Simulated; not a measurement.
# ScFe, r2SCAN: a self-consistent calculation at fixed positions

Program: an electronic-structure code (development build), plane waves with its own PAW datasets. The cell is a known structure type with other elements put in, at an estimated volume. It was generated, and needn't be a real material.

## Input

Lengths are in Å, energies in eV and positions fractional. Keys for the starting density, mixing and convergence are left out.

```yaml
crystal:
  lattice:
    - [0.0, 2.535385, 2.535385]
    - [2.535385, 0.0, 2.535385]
    - [2.535385, 2.535385, 0.0]
  atoms:
    - { symbol: Sc, position: [0.0, 0.0, 0.0] }
    - { symbol: Fe, position: [0.5, 0.5, 0.5] }
kpoints:
  mp_grid: { grid: [6, 6, 6], shift: [0.0, 0.0, 0.0] }
magnetization:
  spin_polarized: false
scf:
  occupations: { method: fermi_dirac }
  lower_state_search: "off"
hamiltonian:
  pseudopotentials: { kind: paw }
  xc: r2scan
basis:
  ecutwfc: 500
```

## Result

- Free energy: -6624.4642 eV per cell, -3312.2321 eV per atom (its zero depends on the PAW datasets)
- Energy extrapolated to zero smearing: -6624.3998 eV per cell
- Valence electrons: 27
- k-points at the start of the run: 16
- Spin: not polarised

Electrons near each atom are the smooth valence density's integral over a sphere (radii in Å: Sc 1.40, Fe 1.40). The spheres may overlap, only waves up to 11 Å⁻¹ are summed, and the values aren't ionic charges.

| Atom | Electrons |
|---|---|
| Sc 1 | 9.87 |
| Fe 2 | 15.76 |

Long-wave Fourier components of the smooth valence density, as its integral over the cell times exp(-iG·r), in electrons:

| h k l | d, Å | Re | Im |
|---|---|---|---|
| 0 0 1 | 2.928 | -5.13 | 0.00 |
| 0 1 0 | 2.928 | -5.13 | 0.00 |
| 1 0 0 | 2.928 | -5.13 | 0.00 |
| 1 1 1 | 2.928 | -5.13 | 0.00 |
| 0 1 1 | 2.535 | 15.7 | 0.00 |
| 1 0 1 | 2.535 | 15.7 | 0.00 |
| 1 1 0 | 2.535 | 15.7 | 0.00 |
| 1 2 1 | 1.793 | 11.0 | 0.00 |
| 2 1 1 | 1.793 | 11.0 | 0.00 |
| 0 1 -1 | 1.793 | 11.0 | 0.00 |
| 1 0 -1 | 1.793 | 11.0 | 0.00 |
| 1 1 2 | 1.793 | 11.0 | 0.00 |
| 1 -1 0 | 1.793 | 11.0 | 0.00 |
| 0 1 2 | 1.529 | -3.64 | 0.00 |

This state isn't known to be the ground state.
